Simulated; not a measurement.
# SiRh, a composed functional: a self-consistent calculation at fixed positions

Program: an electronic-structure code (development build), plane waves with its own PAW datasets. The cell is a known structure type with other elements put in, at an estimated volume. It was generated, and needn't be a real material.

## Input

Lengths are in Å, energies in eV and positions fractional. Keys for the starting density, mixing and convergence are left out.

```yaml
crystal:
  lattice:
    - [2.871206, 0.0, 0.0]
    - [0.0, 2.871206, 0.0]
    - [0.0, 0.0, 2.871206]
  atoms:
    - { symbol: Si, position: [0.5, 0.5, 0.5] }
    - { symbol: Rh, position: [0.0, 0.0, 0.0] }
kpoints:
  mp_grid: { grid: [4, 4, 4], shift: [0, 0, 0] }
magnetization:
  spin_polarized: false
scf:
  occupations: { method: fermi_dirac, width: 0.1102 }
hamiltonian:
  pseudopotentials: { kind: paw }
  xc: { exchange: pbe, correlation: pbe, exx: { coeff: 0.101 } }
basis:
  ecutwfc: 420
```

## Result

The hybrid ran on the mesh above. Its free energy and density were then corrected to a 6×6×6 mesh, by adding the change that a PBE run showed between the two meshes.

- Free energy: -7040.4345 eV per cell, -3520.2173 eV per atom (its zero depends on the PAW datasets)
- Valence electrons: 21
- k-points at the start of the run: 10
- Spin: not polarised

Electrons near each atom are the smooth valence density's integral over a sphere (radii in Å: Si 1.40, Rh 1.40). The spheres may overlap, only waves up to 11 Å⁻¹ are summed, and the values aren't ionic charges.

| Atom | Electrons |
|---|---|
| Si 1 | 4.02 |
| Rh 2 | 16.92 |

Long-wave Fourier components of the smooth valence density, as its integral over the cell times exp(-iG·r), in electrons:

| h k l | d, Å | Re | Im |
|---|---|---|---|
| 0 0 1 | 2.871 | 9.44 | 0.00 |
| 0 1 0 | 2.871 | 9.44 | 0.00 |
| 1 0 0 | 2.871 | 9.44 | 0.00 |
| 0 1 1 | 2.030 | 6.85 | 0.00 |
| 0 1 -1 | 2.030 | 6.85 | 0.00 |
| 1 0 1 | 2.030 | 6.85 | 0.00 |
| 1 0 -1 | 2.030 | 6.85 | 0.00 |
| 1 1 0 | 2.030 | 6.85 | 0.00 |
| 1 -1 0 | 2.030 | 6.85 | 0.00 |
| 1 1 1 | 1.658 | 4.90 | 0.00 |
| 1 1 -1 | 1.658 | 4.90 | 0.00 |
| 1 -1 1 | 1.658 | 4.90 | 0.00 |
| 1 -1 -1 | 1.658 | 4.90 | 0.00 |
| 0 0 2 | 1.436 | 3.17 | 0.00 |

This state isn't known to be the ground state.
